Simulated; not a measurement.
# Re4Pt8, r2SCAN: a self-consistent calculation at fixed positions

Program: an electronic-structure code (development build), plane waves with its own PAW datasets. The cell is a known structure type with other elements put in, at an estimated volume. It was generated, and needn't be a real material.

## Input

Lengths are in Å, energies in eV and positions fractional. Keys for the starting density, mixing and convergence are left out.

```yaml
crystal:
  lattice:
    - [5.44939863, 0.0, 0.0]
    - [0.0, 6.39426776, 0.0]
    - [0.0, 0.0, 5.21292697]
  atoms:
    - { symbol: Re, position: [0.0, 0.11, 0.25] }
    - { symbol: Re, position: [0.5, 0.39, 0.75] }
    - { symbol: Re, position: [0.0, 0.89, 0.75] }
    - { symbol: Re, position: [0.5, 0.61, 0.25] }
    - { symbol: Pt, position: [0.25, 0.36, 0.125] }
    - { symbol: Pt, position: [0.25, 0.14, 0.625] }
    - { symbol: Pt, position: [0.75, 0.14, 0.875] }
    - { symbol: Pt, position: [0.75, 0.36, 0.375] }
    - { symbol: Pt, position: [0.75, 0.64, 0.875] }
    - { symbol: Pt, position: [0.75, 0.86, 0.375] }
    - { symbol: Pt, position: [0.25, 0.86, 0.125] }
    - { symbol: Pt, position: [0.25, 0.64, 0.625] }
kpoints:
  mp_grid: { grid: [4, 3, 4], shift: [0.5, 0.5, 0.5] }
magnetization:
  spin_polarized: false
scf:
  occupations: { method: fermi_dirac }
  lower_state_search: "off"
hamiltonian:
  pseudopotentials: { kind: paw }
  xc: r2scan
basis:
  ecutwfc: 500
```

## Result

- Free energy: -143788.1716 eV per cell, -11982.3476 eV per atom (its zero depends on the PAW datasets)
- Energy extrapolated to zero smearing: -143788.0393 eV per cell
- Valence electrons: 204
- k-points at the start of the run: 8
- Spin: not polarised

Electrons near each atom are the smooth valence density's integral over a sphere (radii in Å: Re 1.40, Pt 1.40). The spheres may overlap, only waves up to 11 Å⁻¹ are summed, and the values aren't ionic charges.

| Atom | Electrons |
|---|---|
| Re 1 | 15.51 |
| Re 2 | 15.51 |
| Re 3 | 15.51 |
| Re 4 | 15.51 |
| Pt 5 | 17.89 |
| Pt 6 | 17.89 |
| Pt 7 | 17.89 |
| Pt 8 | 17.89 |
| Pt 9 | 17.89 |
| Pt 10 | 17.89 |
| Pt 11 | 17.89 |
| Pt 12 | 17.89 |

Long-wave Fourier components of the smooth valence density, as its integral over the cell times exp(-iG·r), in electrons:

| h k l | d, Å | Re | Im |
|---|---|---|---|
| 1 1 0 | 4.147 | 33.0 | 0.00 |
| 1 -1 0 | 4.147 | 33.0 | 0.00 |
| 1 1 1 | 3.246 | -22.5 | 0.00 |
| 1 1 -1 | 3.246 | 22.5 | 0.00 |
| 1 -1 1 | 3.246 | 22.5 | 0.00 |
| 1 -1 -1 | 3.246 | -22.5 | 0.00 |
| 0 2 0 | 3.197 | -10.6 | 0.00 |
| 0 2 1 | 2.725 | 25.7 | 0.00 |
| 0 2 -1 | 2.725 | -25.7 | 0.00 |
| 2 0 0 | 2.725 | -49.1 | 0.00 |
| 0 0 2 | 2.607 | -28.1 | 0.00 |
| 1 2 1 | 2.438 | 48.2 | 0.00 |
| 1 2 -1 | 2.438 | 48.2 | 0.00 |
| 1 -2 1 | 2.438 | -48.2 | 0.00 |

This state isn't known to be the ground state.
